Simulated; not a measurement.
# Ir4Th2, r2SCAN: a self-consistent calculation at fixed positions

Program: an electronic-structure code (development build), plane waves with its own PAW datasets. The cell matches entry 1538761 of the Crystallography Open Database, at 1.034 times its volume per atom.

## Input

Lengths are in Å, energies in eV and positions fractional. Keys for the starting density, mixing and convergence are left out.

```yaml
crystal:
  lattice:
    - [0.0, 3.863832, 3.863832]
    - [3.863832, 0.0, 3.863832]
    - [3.863832, 3.863832, 0.0]
  atoms:
    - { symbol: Ir, position: [0.625, 0.625, 0.625] }
    - { symbol: Ir, position: [0.125, 0.625, 0.625] }
    - { symbol: Ir, position: [0.625, 0.625, 0.125] }
    - { symbol: Ir, position: [0.625, 0.125, 0.625] }
    - { symbol: Th, position: [0.0, 0.0, 0.0] }
    - { symbol: Th, position: [0.25, 0.25, 0.25] }
kpoints:
  mp_grid: { grid: [4, 4, 4], shift: [0.0, 0.0, 0.0] }
magnetization:
  spin_polarized: false
scf:
  occupations: { method: cold, width: 0.1897 }
  lower_state_search: "off"
hamiltonian:
  pseudopotentials: { kind: paw }
  xc: r2scan
basis:
  ecutwfc: 500
```

## Result

- Free energy: -74289.1312 eV per cell, -12381.5219 eV per atom (its zero depends on the PAW datasets)
- Energy extrapolated to zero smearing: -74289.1187 eV per cell
- Valence electrons: 92
- k-points at the start of the run: 8
- Spin: not polarised

Electrons near each atom are the smooth valence density's integral over a sphere (radii in Å: Ir 1.40, Th 1.40). The spheres may overlap, only waves up to 11 Å⁻¹ are summed, and the values aren't ionic charges.

| Atom | Electrons |
|---|---|
| Ir 1 | 16.11 |
| Ir 2 | 16.11 |
| Ir 3 | 16.11 |
| Ir 4 | 16.11 |
| Th 5 | 8.64 |
| Th 6 | 8.64 |

Long-wave Fourier components of the smooth valence density, as its integral over the cell times exp(-iG·r), in electrons:

| h k l | d, Å | Re | Im |
|---|---|---|---|
| 0 0 1 | 4.462 | -11.8 | 11.8 |
| 0 1 0 | 4.462 | -11.8 | 11.8 |
| 1 0 0 | 4.462 | -11.8 | 11.8 |
| 1 1 1 | 4.462 | -11.8 | -11.8 |
| 0 1 -1 | 2.732 | 5.94 | 0.00 |
| 1 0 -1 | 2.732 | 5.94 | 0.00 |
| 1 1 2 | 2.732 | 5.94 | 0.00 |
| 1 2 1 | 2.732 | 5.94 | 0.00 |
| 1 -1 0 | 2.732 | 5.94 | 0.00 |
| 2 1 1 | 2.732 | 5.94 | 0.00 |
| 0 1 2 | 2.330 | 12.3 | 12.3 |
| 0 2 1 | 2.330 | 12.3 | 12.3 |
| 1 0 2 | 2.330 | 12.3 | 12.3 |
| 1 1 -1 | 2.330 | 12.3 | -12.3 |

This state isn't known to be the ground state.
